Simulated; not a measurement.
# Li2Nb2O6, BLYP: a self-consistent calculation at fixed positions

Program: an electronic-structure code (development build), plane waves with its own PAW datasets. The cell matches entry 2101178 of the Crystallography Open Database, at 1.048 times its volume per atom.

## Input

Lengths are in Å, energies in eV and positions fractional. Keys for the starting density, mixing and convergence are left out.

```yaml
crystal:
  lattice:
    - [2.68441261, 1.54984829, 4.68948852]
    - [-2.68441261, 1.54984829, 4.68948852]
    - [0.0, -3.09969658, 4.68948852]
  atoms:
    - { symbol: Li, position: [0.25, 0.25, 0.25] }
    - { symbol: Li, position: [0.75, 0.75, 0.75] }
    - { symbol: Nb, position: [0.0, 0.0, 0.0] }
    - { symbol: Nb, position: [0.5, 0.5, 0.5] }
    - { symbol: O, position: [0.1424, 0.3575, 0.75] }
    - { symbol: O, position: [0.75, 0.1424, 0.3575] }
    - { symbol: O, position: [0.3575, 0.75, 0.1424] }
    - { symbol: O, position: [0.8576, 0.6425, 0.25] }
    - { symbol: O, position: [0.25, 0.8576, 0.6425] }
    - { symbol: O, position: [0.6425, 0.25, 0.8576] }
kpoints:
  mp_grid: { grid: [4, 4, 4], shift: [0.5, 0.5, 0.5] }
magnetization:
  spin_polarized: false
scf:
  occupations: { method: cold, width: 0.0224 }
  lower_state_search: "off"
hamiltonian:
  pseudopotentials: { kind: paw }
  xc: blyp
basis:
  ecutwfc: 420
```

## Result

- Free energy: -12968.3833 eV per cell, -1296.8383 eV per atom (its zero depends on the PAW datasets)
- Energy extrapolated to zero smearing: -12968.3833 eV per cell
- Valence electrons: 68
- k-points at the start of the run: 12
- Spin: not polarised

Electrons near each atom are the smooth valence density's integral over a sphere (radii in Å: Li 1.40, Nb 1.40, O 0.95). The spheres may overlap, only waves up to 11 Å⁻¹ are summed, and the values aren't ionic charges.

| Atom | Electrons |
|---|---|
| Li 1 | 2.80 |
| Li 2 | 2.80 |
| Nb 3 | 11.67 |
| Nb 4 | 11.66 |
| O 5 | 5.73 |
| O 6 | 5.73 |
| O 7 | 5.73 |
| O 8 | 5.73 |
| O 9 | 5.73 |
| O 10 | 5.73 |

Long-wave Fourier components of the smooth valence density, as its integral over the cell times exp(-iG·r), in electrons:

| h k l | d, Å | Re | Im |
|---|---|---|---|
| 1 1 1 | 4.689 | 0.02 | 0.00 |
| 0 1 1 | 3.879 | 18.1 | 0.00 |
| 1 0 1 | 3.879 | 18.1 | 0.00 |
| 1 1 0 | 3.879 | 18.1 | 0.00 |
| 1 1 2 | 2.805 | 10.9 | 0.00 |
| 1 2 1 | 2.805 | 10.9 | 0.00 |
| 2 1 1 | 2.805 | 10.9 | 0.00 |
| 0 1 -1 | 2.684 | 3.81 | 0.00 |
| 1 0 -1 | 2.684 | 3.81 | 0.00 |
| 1 -1 0 | 2.684 | 3.81 | 0.00 |
| 2 2 2 | 2.345 | -15.7 | 0.00 |
| 0 1 2 | 2.330 | 16.4 | 0.00 |
| 1 0 2 | 2.330 | -16.4 | 0.00 |
| 0 2 1 | 2.330 | -16.4 | 0.00 |

This state isn't known to be the ground state.
